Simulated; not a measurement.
# Rb3GaF6, PBEsol: a self-consistent calculation at fixed positions

Program: an electronic-structure code (development build), plane waves with its own PAW datasets. The cell is a known structure type with other elements put in, at an estimated volume. It was generated, and needn't be a real material.

## Input

Lengths are in Å, energies in eV and positions fractional. Keys for the starting density, mixing and convergence are left out.

```yaml
crystal:
  lattice:
    - [0.0, 4.682769, 4.682769]
    - [4.682769, 0.0, 4.682769]
    - [4.682769, 4.682769, 0.0]
  atoms:
    - { symbol: Rb, position: [0.75, 0.75, 0.75] }
    - { symbol: Rb, position: [0.25, 0.25, 0.25] }
    - { symbol: Rb, position: [0.0, 0.0, 0.0] }
    - { symbol: Ga, position: [0.5, 0.5, 0.5] }
    - { symbol: F, position: [0.2965, 0.7035, 0.7035] }
    - { symbol: F, position: [0.7035, 0.2965, 0.7035] }
    - { symbol: F, position: [0.7035, 0.2965, 0.2965] }
    - { symbol: F, position: [0.2965, 0.7035, 0.2965] }
    - { symbol: F, position: [0.7035, 0.7035, 0.2965] }
    - { symbol: F, position: [0.2965, 0.2965, 0.7035] }
kpoints:
  mp_grid: { grid: [4, 4, 4], shift: [0.0, 0.0, 0.0] }
magnetization:
  spin_polarized: false
scf:
  occupations: { method: fermi_dirac, width: 0.0194 }
  lower_state_search: "off"
hamiltonian:
  pseudopotentials: { kind: paw }
  xc: pbesol
basis:
  ecutwfc: 420
```

## Result

- Free energy: -18207.6279 eV per cell, -1820.7628 eV per atom (its zero depends on the PAW datasets)
- Energy extrapolated to zero smearing: -18207.6279 eV per cell
- Valence electrons: 82
- k-points at the start of the run: 8
- Spin: not polarised

Electrons near each atom are the smooth valence density's integral over a sphere (radii in Å: Rb 1.40, Ga 1.40, F 0.96). The spheres may overlap, only waves up to 11 Å⁻¹ are summed, and the values aren't ionic charges.

| Atom | Electrons |
|---|---|
| Rb 1 | 7.42 |
| Rb 2 | 7.42 |
| Rb 3 | 7.48 |
| Ga 4 | 13.25 |
| F 5 | 6.70 |
| F 6 | 6.70 |
| F 7 | 6.70 |
| F 8 | 6.70 |
| F 9 | 6.70 |
| F 10 | 6.70 |

Long-wave Fourier components of the smooth valence density, as its integral over the cell times exp(-iG·r), in electrons:

| h k l | d, Å | Re | Im |
|---|---|---|---|
| 0 0 1 | 5.407 | -15.8 | 0.00 |
| 0 1 0 | 5.407 | -15.8 | 0.00 |
| 1 0 0 | 5.407 | -15.8 | 0.00 |
| 1 1 1 | 5.407 | -15.8 | 0.00 |
| 0 1 1 | 4.683 | 19.6 | 0.00 |
| 1 0 1 | 4.683 | 19.6 | 0.00 |
| 1 1 0 | 4.683 | 19.6 | 0.00 |
| 0 1 -1 | 3.311 | 15.6 | 0.00 |
| 1 0 -1 | 3.311 | 15.6 | 0.00 |
| 1 1 2 | 3.311 | 15.6 | 0.00 |
| 1 2 1 | 3.311 | 15.6 | 0.00 |
| 1 -1 0 | 3.311 | 15.6 | 0.00 |
| 2 1 1 | 3.311 | 15.6 | 0.00 |
| 0 1 2 | 2.824 | -2.70 | 0.00 |

This state isn't known to be the ground state.
